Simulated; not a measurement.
# Gd2Si4Os4, r2SCAN: a self-consistent calculation at fixed positions

Program: an electronic-structure code (development build), plane waves with its own PAW datasets. The cell is a known structure type with other elements put in, at an estimated volume. It was generated, and needn't be a real material.

## Input

Lengths are in Å, energies in eV and positions fractional. Keys for the starting density, mixing and convergence are left out.

```yaml
crystal:
  lattice:
    - [4.08907587, 4.08907587, 0.0]
    - [-4.08907587, 4.08907587, 0.0]
    - [2.04453843, 2.04453843, -4.85699179]
  atoms:
    - { symbol: Gd, position: [0.0, 0.0, 0.0] }
    - { symbol: Gd, position: [0.5, 0.5, 0.0] }
    - { symbol: Si, position: [0.3697, 0.0, 0.2606] }
    - { symbol: Si, position: [0.8697, 0.5, 0.2606] }
    - { symbol: Si, position: [0.1303, 0.5, 0.7394] }
    - { symbol: Si, position: [0.6303, 0.0, 0.7394] }
    - { symbol: Os, position: [0.0, 0.75, 0.5] }
    - { symbol: Os, position: [0.5, 0.25, 0.5] }
    - { symbol: Os, position: [0.0, 0.25, 0.5] }
    - { symbol: Os, position: [0.5, 0.75, 0.5] }
kpoints:
  mp_grid: { grid: [4, 3, 4], shift: [0.0, 0.5, 0.5] }
magnetization:
  spin_polarized: true
scf:
  occupations: { method: fermi_dirac }
hamiltonian:
  pseudopotentials: { kind: paw }
  xc: r2scan
basis:
  ecutwfc: 500
```

## Result

- Free energy: -66846.6861 eV per cell, -6684.6686 eV per atom (its zero depends on the PAW datasets)
- Energy extrapolated to zero smearing: -66846.6024 eV per cell
- Valence electrons: 116
- k-points at the start of the run: 12
- Spin: collinear
- Total spin moment of the cell: about 14.3 μB

Electrons near each atom are the smooth valence density's integral over a sphere (radii in Å: Gd 1.40, Si 1.40, Os 1.40). The spheres may overlap, only waves up to 11 Å⁻¹ are summed, and the values aren't ionic charges. The spin moments are the program's own, from other spheres that don't overlap.

| Atom | Electrons | Spin moment, μB |
|---|---|---|
| Gd 1 | 15.73 | 7.08 |
| Gd 2 | 15.73 | 7.08 |
| Si 3 | 4.29 | -0.01 |
| Si 4 | 4.29 | -0.01 |
| Si 5 | 4.29 | -0.01 |
| Si 6 | 4.29 | -0.01 |
| Os 7 | 15.32 | -0.02 |
| Os 8 | 15.32 | -0.02 |
| Os 9 | 15.32 | -0.02 |
| Os 10 | 15.32 | -0.02 |

Long-wave Fourier components of the smooth valence density, as its integral over the cell times exp(-iG·r), in electrons:

| h k l | d, Å | Re | Im |
|---|---|---|---|
| 0 0 1 | 4.857 | -23.8 | 0.00 |
| 1 1 0 | 3.769 | 19.7 | 0.00 |
| 1 1 1 | 3.769 | 19.7 | 0.00 |
| 1 -1 0 | 3.769 | 19.7 | 0.00 |
| 1 -1 1 | 3.769 | 19.7 | 0.00 |
| 0 2 0 | 2.891 | -11.2 | 0.00 |
| 2 0 1 | 2.891 | -11.1 | 0.00 |
| 1 1 2 | 2.538 | 19.6 | 0.00 |
| 1 -1 -1 | 2.538 | 19.6 | 0.00 |
| 1 1 -1 | 2.538 | 19.6 | 0.00 |
| 1 -1 2 | 2.538 | 19.6 | 0.00 |
| 0 2 1 | 2.485 | 46.1 | 0.00 |
| 0 2 -1 | 2.485 | 46.1 | 0.00 |
| 2 0 0 | 2.485 | 46.1 | 0.00 |

This state isn't known to be the ground state.
